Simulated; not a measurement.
# Cs4P6, B3LYP5: a self-consistent calculation at fixed positions

Program: an electronic-structure code (development build), plane waves with its own PAW datasets. The cell is a known structure type with other elements put in, then strained and with its atoms displaced. It was generated, and needn't be a real material.

## Input

Lengths are in Å, energies in eV and positions fractional. Keys for the starting density, mixing and convergence are left out.

```yaml
crystal:
  lattice:
    - [-4.723567, -0.213589, 4.418644]
    - [4.794998, 0.188178, 4.495078]
    - [0.340531, 7.174419, 4.436232]
  atoms:
    - { symbol: Cs, position: [0.704656, 0.269264, 0.01595] }
    - { symbol: Cs, position: [0.256147, 0.714602, 0.004688] }
    - { symbol: Cs, position: [0.765922, 0.246024, 0.495287] }
    - { symbol: Cs, position: [0.253326, 0.768657, 0.508855] }
    - { symbol: P, position: [0.155907, 0.146176, 0.138677] }
    - { symbol: P, position: [0.270397, 0.289397, 0.847559] }
    - { symbol: P, position: [0.892855, 0.878477, 0.843165] }
    - { symbol: P, position: [0.719433, 0.73031, 0.15065] }
    - { symbol: P, position: [0.847234, 0.856008, 0.30543] }
    - { symbol: P, position: [0.154305, 0.150822, 0.705721] }
kpoints:
  mp_grid: { grid: [2, 2, 2], shift: [0, 0, 0] }
magnetization:
  spin_polarized: false
scf:
  occupations: { method: fermi_dirac }
hamiltonian:
  pseudopotentials: { kind: paw }
  xc: b3lyp5
basis:
  ecutwfc: 420
```

## Result

The hybrid ran on the mesh above. Its free energy and density were then corrected to a 3×3×3 mesh, by adding the change that a BLYP run showed between the two meshes.

- Free energy: -27277.3340 eV per cell, -2727.7334 eV per atom (its zero depends on the PAW datasets)
- Valence electrons: 66
- k-points at the start of the run: 8
- Spin: not polarised

Electrons near each atom are the smooth valence density's integral over a sphere (radii in Å: Cs 1.40, P 1.39). The spheres may overlap, only waves up to 11 Å⁻¹ are summed, and the values aren't ionic charges.

| Atom | Electrons |
|---|---|
| Cs 1 | 6.75 |
| Cs 2 | 6.76 |
| Cs 3 | 6.72 |
| Cs 4 | 6.72 |
| P 5 | 4.76 |
| P 6 | 4.98 |
| P 7 | 4.89 |
| P 8 | 4.76 |
| P 9 | 4.71 |
| P 10 | 5.05 |

Long-wave Fourier components of the smooth valence density, as its integral over the cell times exp(-iG·r), in electrons:

| h k l | d, Å | Re | Im |
|---|---|---|---|
| 0 0 1 | 7.168 | 7.45 | -0.38 |
| 0 1 1 | 6.083 | 4.27 | -0.41 |
| 1 0 0 | 6.020 | 6.94 | -1.14 |
| 0 1 0 | 5.842 | 7.10 | -0.52 |
| 1 0 1 | 5.746 | 7.15 | 0.04 |
| 1 -1 0 | 4.746 | -1.38 | -0.38 |
| 1 1 1 | 4.456 | -4.42 | 3.08 |
| 1 -1 -1 | 4.121 | 5.39 | -1.54 |
| 0 1 2 | 3.963 | -5.79 | 0.10 |
| 1 0 -1 | 3.958 | -7.63 | -1.83 |
| 1 -1 1 | 3.812 | 5.00 | 0.02 |
| 1 1 0 | 3.796 | 9.87 | 0.95 |
| 1 1 2 | 3.773 | 10.4 | -0.03 |
| 0 1 -1 | 3.766 | -6.08 | -0.59 |

This state isn't known to be the ground state.
